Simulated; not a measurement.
# Ge2Ca4, r2SCAN0: a self-consistent calculation at fixed positions

Program: an electronic-structure code (development build), plane waves with its own PAW datasets. The cell is strained, with displaced atoms. It was generated, and needn't be a real material.

## Input

Lengths are in Å, energies in eV and positions fractional. Keys for the starting density, mixing and convergence are left out.

```yaml
crystal:
  lattice:
    - [2.933251, 4.687149, -0.01521]
    - [-2.932778, 4.686876, -0.088358]
    - [0.095251, -0.077863, 7.364907]
  atoms:
    - { symbol: Ge, position: [0.312003, 0.377853, 0.26575] }
    - { symbol: Ge, position: [0.6636, 0.678369, 0.774142] }
    - { symbol: Ca, position: [0.974593, 0.980628, 0.034386] }
    - { symbol: Ca, position: [0.001728, 0.036987, 0.548097] }
    - { symbol: Ca, position: [0.322079, 0.357694, 0.792773] }
    - { symbol: Ca, position: [0.647088, 0.669738, 0.31079] }
kpoints:
  mp_grid: { grid: [2, 2, 2], shift: [0, 0, 0] }
magnetization:
  spin_polarized: false
scf:
  occupations: { method: cold, width: 0.2072 }
hamiltonian:
  pseudopotentials: { kind: paw }
  xc: r2scan0
basis:
  ecutwfc: 500
```

## Result

The hybrid ran on the mesh above. Its free energy and density were then corrected to a 4×4×3 mesh, by adding the change that an r2SCAN run showed between the two meshes.

- Free energy: -15892.3375 eV per cell, -2648.7229 eV per atom (its zero depends on the PAW datasets)
- Valence electrons: 68
- k-points at the start of the run: 8
- Spin: not polarised

Electrons near each atom are the smooth valence density's integral over a sphere (radii in Å: Ge 1.40, Ca 1.40). The spheres may overlap, only waves up to 11 Å⁻¹ are summed, and the values aren't ionic charges.

| Atom | Electrons |
|---|---|
| Ge 1 | 12.69 |
| Ge 2 | 12.70 |
| Ca 3 | 8.26 |
| Ca 4 | 8.28 |
| Ca 5 | 8.30 |
| Ca 6 | 8.30 |

Long-wave Fourier components of the smooth valence density, as the integral over the cell of the density times exp(-iG·r), in electrons:

| h k l | d, Å | Re | Im |
|---|---|---|---|
| 0 0 1 | 7.362 | -0.06 | 0.94 |
| 1 0 0 | 4.973 | -3.79 | -0.48 |
| 0 1 0 | 4.970 | -7.66 | 2.43 |
| 1 1 0 | 4.686 | -2.87 | 1.31 |
| 0 1 -1 | 4.184 | 7.11 | -1.76 |
| 1 0 1 | 4.140 | -8.51 | -0.02 |
| 1 0 -1 | 4.102 | 9.20 | -0.05 |
| 0 1 1 | 4.058 | -6.19 | 3.70 |
| 1 1 -1 | 3.993 | -9.13 | 6.47 |
| 1 1 1 | 3.915 | 8.72 | 3.16 |
| 0 0 2 | 3.681 | -19.9 | 6.76 |
| 0 1 -2 | 3.006 | 28.0 | 9.65 |
| 1 0 2 | 2.973 | 21.2 | -8.42 |
| 1 0 -2 | 2.944 | 22.8 | 13.7 |

This state isn't known to be the ground state.
